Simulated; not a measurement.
# Fe2SeGe2, PBE: a self-consistent calculation at fixed positions

Program: an electronic-structure code (development build), plane waves with its own PAW datasets. The cell is a known structure type with other elements put in, then strained and with its atoms displaced. It was generated, and needn't be a real material.

## Input

Lengths are in Å, energies in eV and positions fractional. Keys for the starting density, mixing and convergence are left out.

```yaml
crystal:
  lattice:
    - [0.006319, 3.718976, -0.006347]
    - [3.698968, 0.006319, -0.004382]
    - [1.859743, 1.87293, -5.991205]
  atoms:
    - { symbol: Fe, position: [0.736358, 0.28005, 0.52369] }
    - { symbol: Fe, position: [0.246401, 0.753525, 0.494834] }
    - { symbol: Se, position: [0.967881, 0.935828, 0.045921] }
    - { symbol: Ge, position: [0.357221, 0.375601, 0.311361] }
    - { symbol: Ge, position: [0.602342, 0.667297, 0.691365] }
kpoints:
  mp_grid: { grid: [5, 5, 3], shift: [0.5, 0.0, 0.5] }
magnetization:
  spin_polarized: false
scf:
  occupations: { method: fermi_dirac }
  lower_state_search: "off"
hamiltonian:
  pseudopotentials: { kind: paw }
  xc: pbe
basis:
  ecutwfc: 420
```

## Result

- Free energy: -23015.5155 eV per cell, -4603.1031 eV per atom (its zero depends on the PAW datasets)
- Energy extrapolated to zero smearing: -23015.4014 eV per cell
- Valence electrons: 76
- k-points at the start of the run: 38
- Spin: not polarised

Electrons near each atom are the smooth valence density's integral over a sphere (radii in Å: Fe 1.40, Se 1.40, Ge 1.40). The spheres may overlap, only waves up to 11 Å⁻¹ are summed, and the values aren't ionic charges.

| Atom | Electrons |
|---|---|
| Fe 1 | 16.63 |
| Fe 2 | 16.70 |
| Se 3 | 14.71 |
| Ge 4 | 13.67 |
| Ge 5 | 13.91 |

Long-wave Fourier components of the smooth valence density, as its integral over the cell times exp(-iG·r), in electrons:

| h k l | d, Å | Re | Im |
|---|---|---|---|
| 0 0 1 | 5.986 | -24.5 | -2.26 |
| 1 0 1 | 3.555 | 2.49 | -1.97 |
| 1 0 0 | 3.548 | -4.07 | 0.44 |
| 0 1 1 | 3.537 | 5.51 | 2.18 |
| 0 1 0 | 3.532 | -3.76 | 6.61 |
| 0 0 2 | 2.993 | 17.6 | -8.36 |
| 1 0 2 | 2.725 | 30.8 | -1.92 |
| 1 0 -1 | 2.716 | 28.1 | 7.35 |
| 0 1 2 | 2.716 | 22.2 | -3.19 |
| 0 1 -1 | 2.710 | 25.0 | 4.27 |
| 1 1 1 | 2.627 | 5.65 | 5.06 |
| 1 -1 0 | 2.618 | 5.81 | -0.73 |
| 1 1 2 | 2.409 | 18.0 | -2.72 |
| 1 1 0 | 2.402 | 25.2 | 4.20 |

This state isn't known to be the ground state.
